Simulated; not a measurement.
# N2P2Na2, a composed functional: a self-consistent calculation at fixed positions

Program: an electronic-structure code (development build), plane waves with its own PAW datasets. The cell is disordered. It was generated, and needn't be a real material.

## Input

Lengths are in Å, energies in eV and positions fractional. Keys for the starting density, mixing and convergence are left out.

```yaml
crystal:
  lattice:
    - [4.974053, -0.650185, -0.132732]
    - [-0.043163, 5.13179, 0.431143]
    - [-0.34636, 0.013472, 4.967045]
  atoms:
    - { symbol: "N", position: [0.34883, 0.127087, 0.861977] }
    - { symbol: "N", position: [0.745654, 0.746769, 0.303791] }
    - { symbol: P, position: [0.293881, 0.559859, 0.933862] }
    - { symbol: P, position: [0.514253, 0.424186, 0.5377] }
    - { symbol: Na, position: [0.269449, 0.912898, 0.362842] }
    - { symbol: Na, position: [0.81811, 0.943767, 0.803466] }
kpoints:
  mp_grid: { grid: [4, 4, 4], shift: [0.5, 0.5, 0.0] }
magnetization:
  spin_polarized: false
scf:
  occupations: { method: fermi_dirac }
  lower_state_search: "off"
hamiltonian:
  pseudopotentials: { kind: paw }
  xc: { exchange: { slater: 0.67, b88: 0.33 }, correlation: lyp }
basis:
  ecutwfc: 420
```

## Result

- Free energy: -5129.9461 eV per cell, -854.9910 eV per atom (its zero depends on the PAW datasets)
- Energy extrapolated to zero smearing: -5129.8891 eV per cell
- Valence electrons: 38
- k-points at the start of the run: 32
- Spin: not polarised

Electrons near each atom are the smooth valence density's integral over a sphere (radii in Å: N 1.02, P 1.39, Na 1.40). The spheres may overlap, only waves up to 11 Å⁻¹ are summed, and the values aren't ionic charges.

| Atom | Electrons |
|---|---|
| N 1 | 4.36 |
| N 2 | 4.33 |
| P 3 | 3.89 |
| P 4 | 4.06 |
| Na 5 | 8.30 |
| Na 6 | 8.24 |

Long-wave Fourier components of the smooth valence density, as its integral over the cell times exp(-iG·r), in electrons:

| h k l | d, Å | Re | Im |
|---|---|---|---|
| 0 1 0 | 5.085 | 10.8 | 7.75 |
| 1 0 0 | 4.951 | -4.63 | -2.70 |
| 0 0 1 | 4.942 | -1.29 | 2.64 |
| 1 -1 0 | 3.808 | 7.05 | -3.23 |
| 0 1 1 | 3.684 | 6.16 | -0.35 |
| 1 0 -1 | 3.656 | 6.44 | 0.23 |
| 0 1 -1 | 3.419 | -5.82 | -5.30 |
| 1 0 1 | 3.358 | -3.01 | 2.61 |
| 1 1 0 | 3.334 | -0.81 | 2.26 |
| 1 -1 -1 | 3.210 | 8.36 | 0.18 |
| 1 -1 1 | 2.854 | -4.21 | 9.93 |
| 1 1 -1 | 2.774 | 7.80 | 6.40 |
| 1 1 1 | 2.753 | -13.7 | 5.79 |
| 0 2 0 | 2.543 | 6.04 | 6.65 |

This state isn't known to be the ground state.
